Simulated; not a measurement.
# O3CrSr2, PBE0: a self-consistent calculation at fixed positions

Program: an electronic-structure code (development build), plane waves with its own PAW datasets. The cell is a known structure type with other elements put in, at an estimated volume. It was generated, and needn't be a real material.

## Input

Lengths are in Å, energies in eV and positions fractional. Keys for the starting density, mixing and convergence are left out.

```yaml
crystal:
  lattice:
    - [0.0, 3.5286459, 0.0]
    - [3.97334116, 0.0, 0.0]
    - [1.98667008, 1.76432295, -6.40470651]
  atoms:
    - { symbol: O, position: [0.0, 0.5, 0.0] }
    - { symbol: Cr, position: [0.0, 0.0, 0.0], spin: 3.0 }
    - { symbol: O, position: [0.161, 0.161, 0.678] }
    - { symbol: O, position: [0.839, 0.839, 0.322] }
    - { symbol: Sr, position: [0.353, 0.353, 0.294] }
    - { symbol: Sr, position: [0.647, 0.647, 0.706] }
kpoints:
  mp_grid: { grid: [5, 5, 3], shift: [0, 0, 0] }
magnetization:
  spin_polarized: true
scf:
  occupations: { method: fermi_dirac, width: 0.0239 }
hamiltonian:
  pseudopotentials: { kind: paw }
  xc: pbe0
basis:
  ecutwfc: 420
```

## Result

- Free energy: -12179.4219 eV per cell, -2029.9036 eV per atom (its zero depends on the PAW datasets)
- Energy extrapolated to zero smearing: -12179.4219 eV per cell
- Valence electrons: 52
- k-points at the start of the run: 38
- Spin: collinear
- Total spin moment of the cell: about 4.0 μB

Electrons near each atom are the smooth valence density's integral over a sphere (radii in Å: O 0.95, Cr 1.40, Sr 1.40). The spheres may overlap, only waves up to 11 Å⁻¹ are summed, and the values aren't ionic charges. The spin moments are the program's own, from other spheres that don't overlap.

| Atom | Electrons | Spin moment, μB |
|---|---|---|
| O 1 | 5.78 | 0.04 |
| Cr 2 | 13.60 | 2.90 |
| O 3 | 5.68 | 0.01 |
| O 4 | 5.68 | 0.01 |
| Sr 5 | 8.12 | 0.01 |
| Sr 6 | 8.12 | 0.01 |

Long-wave Fourier components of the smooth valence density, as its integral over the cell times exp(-iG·r), in electrons:

| h k l | d, Å | Re | Im |
|---|---|---|---|
| 0 0 1 | 6.405 | 8.77 | 0.00 |
| 0 1 0 | 3.795 | 3.77 | 0.00 |
| 0 1 1 | 3.795 | 3.77 | 0.00 |
| 1 0 0 | 3.402 | 13.8 | 0.00 |
| 1 0 1 | 3.402 | 13.8 | 0.00 |
| 0 0 2 | 3.202 | -0.11 | 0.00 |
| 0 1 2 | 2.909 | 4.04 | 0.00 |
| 0 1 -1 | 2.909 | 4.04 | 0.00 |
| 1 0 2 | 2.720 | 12.2 | 0.00 |
| 1 0 -1 | 2.720 | 12.2 | 0.00 |
| 1 1 1 | 2.638 | 20.7 | 0.00 |
| 1 -1 0 | 2.638 | 20.7 | 0.00 |
| 1 1 0 | 2.439 | -1.10 | 0.00 |
| 1 1 2 | 2.439 | -1.10 | 0.00 |

This state isn't known to be the ground state. A hybrid can settle in a wrong state on a partly filled d or f shell, so these values are doubtful.
